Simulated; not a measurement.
# Hg4Na2Zn2B4O8, PBE: a self-consistent calculation at fixed positions

Program: an electronic-structure code (development build), plane waves with its own PAW datasets. The cell is a stack of two films. It was generated, and needn't be a real material.

## Input

Lengths are in Å, energies in eV and positions fractional. Keys for the starting density, mixing and convergence are left out.

```yaml
crystal:
  lattice:
    - [5.165587, -0.106954, -0.039172]
    - [2.490168, 4.481202, 0.027714]
    - [-0.088196, 0.122972, 11.487447]
  atoms:
    - { symbol: Hg, position: [0.369049, 0.188232, 0.053472] }
    - { symbol: Hg, position: [0.369497, 0.164568, 0.323615] }
    - { symbol: Hg, position: [0.750252, 0.479941, 0.066086] }
    - { symbol: Hg, position: [0.726662, 0.464405, 0.334344] }
    - { symbol: Na, position: [0.127778, 0.815122, 0.188418] }
    - { symbol: Na, position: [0.066424, 0.796471, 0.446461] }
    - { symbol: Zn, position: [0.955195, 0.689544, 0.625653] }
    - { symbol: Zn, position: [0.911276, 0.690552, 0.928946] }
    - { symbol: B, position: [0.410327, 0.195415, 0.778793] }
    - { symbol: B, position: [0.429674, 0.702521, 0.769928] }
    - { symbol: B, position: [0.918519, 0.194556, 0.781609] }
    - { symbol: B, position: [0.281269, 0.010917, 0.5811] }
    - { symbol: O, position: [0.133445, 0.845313, 0.698652] }
    - { symbol: O, position: [0.736141, 0.072447, 0.871519] }
    - { symbol: O, position: [0.563577, 0.873914, 0.686369] }
    - { symbol: O, position: [0.60173, 0.349432, 0.701735] }
    - { symbol: O, position: [0.08407, 0.32066, 0.680403] }
    - { symbol: O, position: [0.751341, 0.531901, 0.865752] }
    - { symbol: O, position: [0.256745, 0.045369, 0.8657] }
    - { symbol: O, position: [0.343978, 0.500282, 0.8685] }
kpoints:
  mp_grid: { grid: [4, 4, 2], shift: [0.0, 0.5, 0.5] }
magnetization:
  spin_polarized: false
scf:
  occupations: { method: fermi_dirac }
  lower_state_search: "off"
hamiltonian:
  pseudopotentials: { kind: paw }
  xc: pbe
basis:
  ecutwfc: 420
```

## Result

- Free energy: -70015.4896 eV per cell, -3500.7745 eV per atom (its zero depends on the PAW datasets)
- Energy extrapolated to zero smearing: -70015.4038 eV per cell
- Valence electrons: 182
- k-points at the start of the run: 16
- Spin: not polarised

Electrons near each atom are the smooth valence density's integral over a sphere (radii in Å: Hg 1.40, Na 1.40, Zn 1.40, B 1.15, O 0.95). The spheres may overlap, only waves up to 11 Å⁻¹ are summed, and the values aren't ionic charges.

| Atom | Electrons |
|---|---|
| Hg 1 | 18.56 |
| Hg 2 | 18.57 |
| Hg 3 | 18.70 |
| Hg 4 | 18.57 |
| Na 5 | 8.27 |
| Na 6 | 8.45 |
| Zn 7 | 12.62 |
| Zn 8 | 13.16 |
| B 9 | 3.03 |
| B 10 | 3.41 |
| B 11 | 3.06 |
| B 12 | 2.46 |
| O 13 | 5.89 |
| O 14 | 5.72 |
| O 15 | 5.78 |
| O 16 | 5.71 |
| O 17 | 5.76 |
| O 18 | 5.90 |
| O 19 | 5.68 |
| O 20 | 5.64 |

Long-wave Fourier components of the smooth valence density, as its integral over the cell times exp(-iG·r), in electrons:

| h k l | d, Å | Re | Im |
|---|---|---|---|
| 0 0 1 | 11.485 | 21.3 | 3.34 |
| 0 0 2 | 5.742 | -10.1 | 10.2 |
| 1 0 0 | 4.566 | -0.77 | 4.59 |
| 0 1 0 | 4.531 | -16.1 | -7.16 |
| 1 1 0 | 4.409 | -20.8 | -6.46 |
| 1 0 -1 | 4.278 | -7.58 | -5.62 |
| 0 1 1 | 4.245 | -26.1 | -6.75 |
| 1 0 1 | 4.210 | -11.9 | 19.9 |
| 0 1 -1 | 4.185 | 9.26 | -16.4 |
| 1 1 -1 | 4.119 | 2.05 | -5.95 |
| 1 1 1 | 4.112 | -22.5 | -4.22 |
| 0 0 3 | 3.828 | 39.2 | -10.9 |
| 1 0 -2 | 3.615 | 14.1 | 14.5 |
| 0 1 2 | 3.593 | 1.88 | 3.59 |

This state isn't known to be the ground state.
